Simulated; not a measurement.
# Hf2Si2Se2, r2SCAN: a self-consistent calculation at fixed positions

Program: an electronic-structure code (development build), plane waves with its own PAW datasets. The cell is strained, with displaced atoms. It was generated, and needn't be a real material.

## Input

Lengths are in Å, energies in eV and positions fractional. Keys for the starting density, mixing and convergence are left out.

```yaml
crystal:
  lattice:
    - [3.683428, 0.000761, 0.000115]
    - [0.000761, 3.683537, 0.001426]
    - [0.000263, 0.003269, 8.443935]
  atoms:
    - { symbol: Hf, position: [0.029078, 0.487914, 0.261843] }
    - { symbol: Hf, position: [0.491762, 0.974419, 0.756268] }
    - { symbol: Si, position: [0.005115, 0.989057, 0.999439] }
    - { symbol: Si, position: [0.556432, 0.504195, 0.004152] }
    - { symbol: Se, position: [0.998806, 0.520107, 0.610738] }
    - { symbol: Se, position: [0.494321, 0.021183, 0.379663] }
kpoints:
  mp_grid: { grid: [5, 5, 2], shift: [0.5, 0.5, 0.5] }
magnetization:
  spin_polarized: false
scf:
  occupations: { method: fermi_dirac }
  lower_state_search: "off"
hamiltonian:
  pseudopotentials: { kind: paw }
  xc: r2scan
basis:
  ecutwfc: 500
```

## Result

- Free energy: -43706.5525 eV per cell, -7284.4254 eV per atom (its zero depends on the PAW datasets)
- Energy extrapolated to zero smearing: -43706.5292 eV per cell
- Valence electrons: 92
- k-points at the start of the run: 25
- Spin: not polarised

Electrons near each atom are the smooth valence density's integral over a sphere (radii in Å: Hf 1.40, Si 1.40, Se 1.40). The spheres may overlap, only waves up to 11 Å⁻¹ are summed, and the values aren't ionic charges.

| Atom | Electrons |
|---|---|
| Hf 1 | 23.91 |
| Hf 2 | 23.88 |
| Si 3 | 3.55 |
| Si 4 | 3.53 |
| Se 5 | 15.17 |
| Se 6 | 15.23 |

Long-wave Fourier components of the smooth valence density, as its integral over the cell times exp(-iG·r), in electrons:

| h k l | d, Å | Re | Im |
|---|---|---|---|
| 0 0 1 | 8.444 | -16.6 | -0.70 |
| 0 0 2 | 4.222 | -33.8 | 4.79 |
| 0 1 0 | 3.683 | -0.21 | 1.74 |
| 1 0 0 | 3.683 | -0.19 | -4.36 |
| 0 1 1 | 3.377 | -3.87 | 21.9 |
| 1 0 1 | 3.376 | -5.24 | -20.3 |
| 1 0 -1 | 3.376 | 0.27 | 22.2 |
| 0 1 -1 | 3.375 | 9.04 | -21.1 |
| 0 0 3 | 2.815 | 15.1 | 0.79 |
| 0 1 2 | 2.777 | 1.49 | 18.2 |
| 1 0 2 | 2.776 | 2.67 | -15.4 |
| 1 0 -2 | 2.776 | 0.66 | 23.6 |
| 0 1 -2 | 2.775 | -3.82 | -20.5 |
| 1 1 0 | 2.605 | -49.2 | 0.24 |

This state isn't known to be the ground state.
